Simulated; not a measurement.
# Co2Sb2S2, a composed functional: a self-consistent calculation at fixed positions

Program: an electronic-structure code (development build), plane waves with its own PAW datasets. The cell is a slab in vacuum. It was generated, and needn't be a real material.

## Input

Lengths are in Å, energies in eV and positions fractional. Keys for the starting density, mixing and convergence are left out.

```yaml
crystal:
  lattice:
    - [5.00867, 0.0, 0.0]
    - [0.009745, -3.719241, 0.0]
    - [0.0, 0.0, 21.73246482]
  atoms:
    - { symbol: Co, position: [0.269436, 0.021251, 0.56490727] }
    - { symbol: Co, position: [0.721809, 0.490776, 0.42574152] }
    - { symbol: Sb, position: [0.04696, 0.013769, 0.39111993] }
    - { symbol: Sb, position: [0.953431, 0.487603, 0.53124266] }
    - { symbol: S, position: [0.466183, 0.01831, 0.46632099] }
    - { symbol: S, position: [0.533618, 0.50015, 0.60888008] }
kpoints:
  mp_grid: { grid: [4, 5, 1], shift: [0.5, 0.5, 0.0] }
magnetization:
  spin_polarized: false
scf:
  occupations: { method: methfessel_paxton, width: 0.0762 }
  lower_state_search: "off"
hamiltonian:
  pseudopotentials: { kind: paw }
  xc: { exchange: r2scan, correlation: pbesol }
efield:
  axis: 3
  dipole_correction: true
basis:
  ecutwfc: 500
```

## Result

- Free energy: -25103.9995 eV per cell, -4183.9999 eV per atom (its zero depends on the PAW datasets)
- Energy extrapolated to zero smearing: -25104.0006 eV per cell
- Valence electrons: 76
- k-points at the start of the run: 10
- Spin: not polarised

Electrons near each atom are the smooth valence density's integral over a sphere (radii in Å: Co 1.39, Sb 1.40, S 1.32). The spheres may overlap, only waves up to 11 Å⁻¹ are summed, and the values aren't ionic charges.

| Atom | Electrons |
|---|---|
| Co 1 | 16.54 |
| Co 2 | 16.63 |
| Sb 3 | 13.04 |
| Sb 4 | 13.07 |
| S 5 | 5.34 |
| S 6 | 5.20 |

Long-wave Fourier components of the smooth valence density, as its integral over the cell times exp(-iG·r), in electrons:

| h k l | d, Å | Re | Im |
|---|---|---|---|
| 0 0 1 | 21.733 | -66.9 | -4.85 |
| 0 0 2 | 10.866 | 43.4 | 6.54 |
| 0 0 3 | 7.244 | -14.9 | -3.67 |
| 0 0 4 | 5.433 | -9.12 | -2.80 |
| 1 0 0 | 5.009 | 9.81 | -0.11 |
| 1 0 1 | 4.881 | 0.30 | -6.55 |
| 1 0 -1 | 4.881 | -17.2 | 6.42 |
| 1 0 2 | 4.549 | -11.3 | 8.79 |
| 1 0 -2 | 4.549 | 21.5 | -7.93 |
| 0 0 5 | 4.346 | 23.0 | 10.3 |
| 1 0 3 | 4.120 | 19.9 | -4.53 |
| 1 0 -3 | 4.120 | -23.1 | 3.26 |
| 0 1 0 | 3.719 | -0.19 | -4.75 |
| 1 0 4 | 3.683 | -23.2 | -4.42 |

This state isn't known to be the ground state.
